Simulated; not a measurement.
# Pd2Sr, a composed functional: a self-consistent calculation at fixed positions

Program: an electronic-structure code (development build), plane waves with its own PAW datasets. The cell is a known structure type with other elements put in, then strained and with its atoms displaced. It was generated, and needn't be a real material.

## Input

Lengths are in Å, energies in eV and positions fractional. Keys for the starting density, mixing and convergence are left out.

```yaml
crystal:
  lattice:
    - [0.032601, 4.139147, 0.122615]
    - [4.109044, 0.032601, 0.045273]
    - [2.018077, 1.943023, -4.783717]
  atoms:
    - { symbol: Pd, position: [0.751548, 0.251765, 0.491727] }
    - { symbol: Pd, position: [0.280902, 0.757744, 0.493397] }
    - { symbol: Sr, position: [0.013014, 0.9951, 0.989641] }
kpoints:
  mp_grid: { grid: [3, 3, 3], shift: [0, 0, 0] }
magnetization:
  spin_polarized: false
scf:
  occupations: { method: fermi_dirac }
hamiltonian:
  pseudopotentials: { kind: paw }
  xc: { exchange: pbe, correlation: pbe, exx: { coeff: 0.423 } }
basis:
  ecutwfc: 420
```

## Result

The hybrid ran on the mesh above. Its free energy and density were then corrected to a 5×5×4 mesh, by adding the change that a PBE run showed between the two meshes.

- Free energy: -17501.5986 eV per cell, -5833.8662 eV per atom (its zero depends on the PAW datasets)
- Valence electrons: 46
- k-points at the start of the run: 14
- Spin: not polarised

Electrons near each atom are the smooth valence density's integral over a sphere (radii in Å: Pd 1.40, Sr 1.40). The spheres may overlap, only waves up to 11 Å⁻¹ are summed, and the values aren't ionic charges.

| Atom | Electrons |
|---|---|
| Pd 1 | 17.24 |
| Pd 2 | 17.24 |
| Sr 3 | 7.98 |

Long-wave Fourier components of the smooth valence density, as its integral over the cell times exp(-iG·r), in electrons:

| h k l | d, Å | Re | Im |
|---|---|---|---|
| 0 0 1 | 4.861 | -23.7 | -0.98 |
| 1 0 0 | 3.887 | 3.39 | -0.23 |
| 0 1 0 | 3.813 | 6.36 | 0.17 |
| 0 1 1 | 3.756 | 5.08 | 0.54 |
| 1 0 1 | 3.726 | 8.35 | -0.24 |
| 1 1 1 | 2.936 | -18.2 | 2.01 |
| 1 -1 0 | 2.892 | -18.2 | 1.13 |
| 1 0 -1 | 2.626 | 5.62 | -0.84 |
| 1 1 0 | 2.579 | 24.0 | -2.87 |
| 0 1 -1 | 2.571 | 3.49 | -0.11 |
| 0 1 2 | 2.518 | 4.19 | 0.62 |
| 1 -1 -1 | 2.515 | 23.4 | -3.01 |
| 1 0 2 | 2.481 | 1.54 | 0.19 |
| 1 -1 1 | 2.458 | 22.9 | -0.67 |

This state isn't known to be the ground state.
